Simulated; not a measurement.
# Tl4S4Pd, PBE: a self-consistent calculation at fixed positions

Program: an electronic-structure code (development build), plane waves with its own PAW datasets. The cell is a crystal's, with a point defect. It was generated, and needn't be a real material.

## Input

Lengths are in Å, energies in eV and positions fractional. Keys for the starting density, mixing and convergence are left out.

```yaml
crystal:
  lattice:
    - [-3.994981, 3.933198, 3.56054]
    - [3.998527, -3.879087, 3.502642]
    - [4.085947, 3.970052, -3.498582]
  atoms:
    - { symbol: Tl, position: [0.752219, 0.280526, 0.512137] }
    - { symbol: Tl, position: [0.277589, 0.776619, 0.49524] }
    - { symbol: Tl, position: [0.265453, 0.260902, 0.019671] }
    - { symbol: Tl, position: [0.769304, 0.744086, 0.001484] }
    - { symbol: S, position: [0.711131, 0.189672, 0.876758] }
    - { symbol: S, position: [0.187008, 0.309425, 0.501144] }
    - { symbol: S, position: [0.343997, 0.830688, 0.160055] }
    - { symbol: S, position: [0.814531, 0.676807, 0.494106] }
    - { symbol: Pd, position: [0.238088, 0.519538, 0.835324] }
kpoints:
  mp_grid: { grid: [4, 4, 3], shift: [0.0, 0.0, 0.5] }
magnetization:
  spin_polarized: false
scf:
  occupations: { method: fermi_dirac }
  lower_state_search: "off"
hamiltonian:
  pseudopotentials: { kind: paw }
  xc: pbe
total_charge: -1
basis:
  ecutwfc: 420
```

## Result

- Free energy: -56349.3270 eV per cell, -6261.0363 eV per atom (its zero depends on the PAW datasets)
- Energy extrapolated to zero smearing: -56349.2615 eV per cell
- Valence electrons: 95
- k-points at the start of the run: 26
- Spin: not polarised

Electrons near each atom are the smooth valence density's integral over a sphere (radii in Å: Tl 1.40, S 1.32, Pd 1.40). The spheres may overlap, only waves up to 11 Å⁻¹ are summed, and the values aren't ionic charges.

| Atom | Electrons |
|---|---|
| Tl 1 | 11.35 |
| Tl 2 | 11.31 |
| Tl 3 | 11.38 |
| Tl 4 | 11.21 |
| S 5 | 5.18 |
| S 6 | 5.45 |
| S 7 | 5.46 |
| S 8 | 5.22 |
| Pd 9 | 17.91 |

Long-wave Fourier components of the smooth valence density, as its integral over the cell times exp(-iG·r), in electrons:

| h k l | d, Å | Re | Im |
|---|---|---|---|
| 0 0 1 | 5.715 | 4.43 | 11.9 |
| 1 -1 0 | 5.587 | -5.97 | 12.4 |
| 0 1 0 | 5.320 | -16.5 | 1.51 |
| 1 0 -1 | 5.316 | -8.14 | -9.29 |
| 1 0 0 | 5.306 | -0.29 | -14.7 |
| 0 1 -1 | 5.226 | -7.34 | 14.1 |
| 1 -1 -1 | 4.041 | 35.7 | 11.1 |
| 1 -1 1 | 3.950 | 11.6 | 4.10 |
| 1 1 -1 | 3.531 | -6.53 | 10.3 |
| 0 1 1 | 3.240 | 0.05 | -10.8 |
| 1 0 -2 | 3.220 | -3.73 | 5.44 |
| 1 0 1 | 3.213 | 3.08 | -3.82 |
| 2 -1 -1 | 3.191 | -0.74 | -7.97 |
| 0 1 -2 | 3.176 | 1.62 | 8.91 |

This state isn't known to be the ground state.
